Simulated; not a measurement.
# NEr3In, PBE +U: a self-consistent calculation at fixed positions

Program: an electronic-structure code (development build), plane waves with its own PAW datasets. The cell matches entry 1533901 of the Crystallography Open Database, at 0.994 times its volume per atom.

## Input

Lengths are in Å, energies in eV and positions fractional. Keys for the starting density, mixing and convergence are left out.

```yaml
crystal:
  lattice:
    - [4.72743002, 0.0, 0.0]
    - [0.0, 4.72743002, 0.0]
    - [0.0, 0.0, 4.72743002]
  atoms:
    - { symbol: "N", position: [0.5, 0.5, 0.5] }
    - { symbol: Er, position: [0.5, 0.5, 0.0], spin: 3.0 }
    - { symbol: Er, position: [0.0, 0.5, 0.5], spin: -3.0 }
    - { symbol: Er, position: [0.5, 0.0, 0.5], spin: 3.0 }
    - { symbol: In, position: [0.0, 0.0, 0.0] }
kpoints:
  mp_grid: { grid: [4, 4, 4], shift: [0.5, 0.5, 0.5] }
magnetization:
  spin_polarized: true
scf:
  occupations: { method: gaussian, width: 0.2158 }
hamiltonian:
  pseudopotentials: { kind: paw }
  xc: pbe
  hubbard:
    projectors: all-electron-ortho-atomic
    sites: [{ species: Er, l: f, u_eff: 5.54 }]
basis:
  ecutwfc: 420
```

## Result

- Free energy: -42246.1576 eV per cell, -8449.2315 eV per atom (its zero depends on the PAW datasets)
- Energy extrapolated to zero smearing: -42246.1249 eV per cell
- Valence electrons: 84
- k-points at the start of the run: 32 (the crystal's symmetry wasn't imposed)
- Spin: collinear
- Total spin moment of the cell: about 3.0 μB

Electrons near each atom are the smooth valence density's integral over a sphere (radii in Å: N 1.02, Er 1.40, In 1.40). The spheres may overlap, only waves up to 11 Å⁻¹ are summed, and the values aren't ionic charges. The spin moments are the program's own, from other spheres that don't overlap.

| Atom | Electrons | Spin moment, μB |
|---|---|---|
| N 1 | 4.90 | -0.01 |
| Er 2 | 19.96 | 2.98 |
| Er 3 | 19.96 | -2.98 |
| Er 4 | 19.96 | 2.98 |
| In 5 | 11.59 | -0.01 |

Long-wave Fourier components of the smooth valence density, as its integral over the cell times exp(-iG·r), in electrons:

| h k l | d, Å | Re | Im |
|---|---|---|---|
| 0 0 1 | 4.727 | -12.1 | 0.00 |
| 0 1 0 | 4.727 | -12.1 | 0.00 |
| 1 0 0 | 4.727 | -12.1 | 0.00 |
| 0 1 1 | 3.343 | -3.26 | 0.00 |
| 0 1 -1 | 3.343 | -3.26 | 0.00 |
| 1 0 1 | 3.343 | -3.26 | 0.00 |
| 1 0 -1 | 3.343 | -3.26 | 0.00 |
| 1 1 0 | 3.343 | -3.26 | 0.00 |
| 1 -1 0 | 3.343 | -3.26 | 0.00 |
| 1 1 1 | 2.729 | 44.0 | 0.00 |
| 1 1 -1 | 2.729 | 44.0 | 0.00 |
| 1 -1 1 | 2.729 | 44.0 | 0.00 |
| 1 -1 -1 | 2.729 | 44.0 | 0.00 |
| 0 0 2 | 2.364 | 44.4 | 0.00 |

This state isn't known to be the ground state. An open f shell has many self-consistent states, and a run often ends in a higher one.
